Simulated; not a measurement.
# Tm2B4Co6, PBE: a self-consistent calculation at fixed positions

Program: an electronic-structure code (development build), plane waves with its own PAW datasets. The cell matches entry 1510625 of the Crystallography Open Database, at 0.992 times its volume per atom.

## Input

Lengths are in Å, energies in eV and positions fractional. Keys for the starting density, mixing and convergence are left out.

```yaml
crystal:
  lattice:
    - [9.95534106, 0.0, 0.0]
    - [-2.48883526, 4.31078635, 0.0]
    - [0.0, 0.0, 3.01093715]
  atoms:
    - { symbol: Tm, position: [0.0, 0.0, 0.0] }
    - { symbol: Tm, position: [0.5, 0.0, 0.0] }
    - { symbol: B, position: [0.16665, 0.6667, 0.0] }
    - { symbol: B, position: [0.66665, 0.6667, 0.0] }
    - { symbol: B, position: [0.3333, 0.3333, 0.0] }
    - { symbol: B, position: [0.8333, 0.3333, 0.0] }
    - { symbol: Co, position: [0.25, 0.0, 0.5] }
    - { symbol: Co, position: [0.75, 0.0, 0.5] }
    - { symbol: Co, position: [0.25, 0.5, 0.5] }
    - { symbol: Co, position: [0.75, 0.5, 0.5] }
    - { symbol: Co, position: [0.0, 0.5, 0.5] }
    - { symbol: Co, position: [0.5, 0.5, 0.5] }
kpoints:
  mp_grid: { grid: [2, 4, 6], shift: [0.0, 0.0, 0.0] }
magnetization:
  spin_polarized: true
scf:
  occupations: { method: fermi_dirac }
hamiltonian:
  pseudopotentials: { kind: paw }
  xc: pbe
basis:
  ecutwfc: 420
```

## Result

- Free energy: -57209.0440 eV per cell, -4767.4203 eV per atom (its zero depends on the PAW datasets)
- Energy extrapolated to zero smearing: -57208.7412 eV per cell
- Valence electrons: 160
- k-points at the start of the run: 28 (the crystal's symmetry wasn't imposed)
- Spin: collinear
- Total spin moment of the cell: about 4.0 μB

Electrons near each atom are the smooth valence density's integral over a sphere (radii in Å: Tm 1.40, B 1.15, Co 1.39). The spheres may overlap, only waves up to 11 Å⁻¹ are summed, and the values aren't ionic charges. The spin moments are the program's own, from other spheres that don't overlap.

| Atom | Electrons | Spin moment, μB |
|---|---|---|
| Tm 1 | 20.93 | 1.56 |
| Tm 2 | 20.93 | 1.56 |
| B 3 | 3.06 | -0.01 |
| B 4 | 3.06 | -0.01 |
| B 5 | 3.06 | -0.01 |
| B 6 | 3.06 | -0.01 |
| Co 7 | 17.39 | 0.16 |
| Co 8 | 17.39 | 0.16 |
| Co 9 | 17.39 | 0.16 |
| Co 10 | 17.39 | 0.16 |
| Co 11 | 17.39 | 0.16 |
| Co 12 | 17.39 | 0.16 |

Long-wave Fourier components of the smooth valence density, as its integral over the cell times exp(-iG·r), in electrons:

| h k l | d, Å | Re | Im |
|---|---|---|---|
| 2 0 0 | 4.311 | 4.07 | 0.00 |
| 2 -1 0 | 4.311 | 4.07 | 0.00 |
| 0 1 0 | 4.311 | 4.08 | 0.00 |
| 0 0 1 | 3.011 | -38.8 | 0.00 |
| 4 -1 0 | 2.489 | 8.78 | 0.00 |
| 2 1 0 | 2.489 | 8.78 | 0.00 |
| 2 -2 0 | 2.489 | 8.78 | 0.00 |
| 2 0 1 | 2.468 | 48.2 | 0.00 |
| 2 0 -1 | 2.468 | 48.2 | 0.00 |
| 2 -1 1 | 2.468 | 48.2 | 0.00 |
| 2 -1 -1 | 2.468 | 48.2 | 0.00 |
| 0 1 1 | 2.468 | 48.2 | 0.00 |
| 0 1 -1 | 2.468 | 48.2 | 0.00 |
| 4 0 0 | 2.155 | 84.2 | 0.00 |

This state isn't known to be the ground state. An open f shell has many self-consistent states, and a run often ends in a higher one.
